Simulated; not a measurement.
# Pt, PBE with spin-orbit coupling: a self-consistent calculation at fixed positions

Program: an electronic-structure code (development build), plane waves with its own PAW datasets. The cell matches entry 1011107 of the Crystallography Open Database, at 1.005 times its volume per atom.

## Input

Lengths are in Å, energies in eV and positions fractional. Keys for the starting density, mixing and convergence are left out.

```yaml
crystal:
  lattice:
    - [0.0, 1.959032, 1.959032]
    - [1.959032, 0.0, 1.959032]
    - [1.959032, 1.959032, 0.0]
  atoms:
    - { symbol: Pt, position: [0.0, 0.0, 0.0] }
kpoints:
  mp_grid: { grid: [8, 8, 8], shift: [0.0, 0.0, 0.0] }
magnetization:
  noncollinear: true
  spin_orbit: true
scf:
  occupations: { method: gaussian, width: 0.2357 }
hamiltonian:
  pseudopotentials: { kind: paw_fr }
  xc: pbe
basis:
  ecutwfc: 420
```

## Result

- Free energy: -12557.6401 eV per cell, -12557.6401 eV per atom (its zero depends on the PAW datasets)
- Energy extrapolated to zero smearing: -12557.6129 eV per cell
- Valence electrons: 18
- k-points at the start of the run: 29
- Spin: spinor wavefunctions, with every site's spin moment under 0.01 μB

Electrons near each atom are the smooth valence density's integral over a sphere (radii in Å: Pt 1.40). The spheres may overlap, only waves up to 11 Å⁻¹ are summed, and the values aren't ionic charges.

| Atom | Electrons |
|---|---|
| Pt 1 | 17.09 |

Long-wave Fourier components of the smooth valence density, as its integral over the cell times exp(-iG·r), in electrons:

| h k l | d, Å | Re | Im |
|---|---|---|---|
| 0 0 1 | 2.262 | 7.73 | 0.00 |
| 0 1 0 | 2.262 | 7.73 | 0.00 |
| 1 0 0 | 2.262 | 7.73 | 0.00 |
| 1 1 1 | 2.262 | 7.73 | 0.00 |
| 0 1 1 | 1.959 | 6.13 | 0.00 |
| 1 0 1 | 1.959 | 6.13 | 0.00 |
| 1 1 0 | 1.959 | 6.13 | 0.00 |
| 0 1 -1 | 1.385 | 2.61 | 0.00 |
| 1 0 -1 | 1.385 | 2.61 | 0.00 |
| 1 1 2 | 1.385 | 2.61 | 0.00 |
| 1 2 1 | 1.385 | 2.61 | 0.00 |
| 1 -1 0 | 1.385 | 2.61 | 0.00 |
| 2 1 1 | 1.385 | 2.61 | 0.00 |
| 0 1 2 | 1.181 | 1.38 | 0.00 |

This state isn't known to be the ground state.
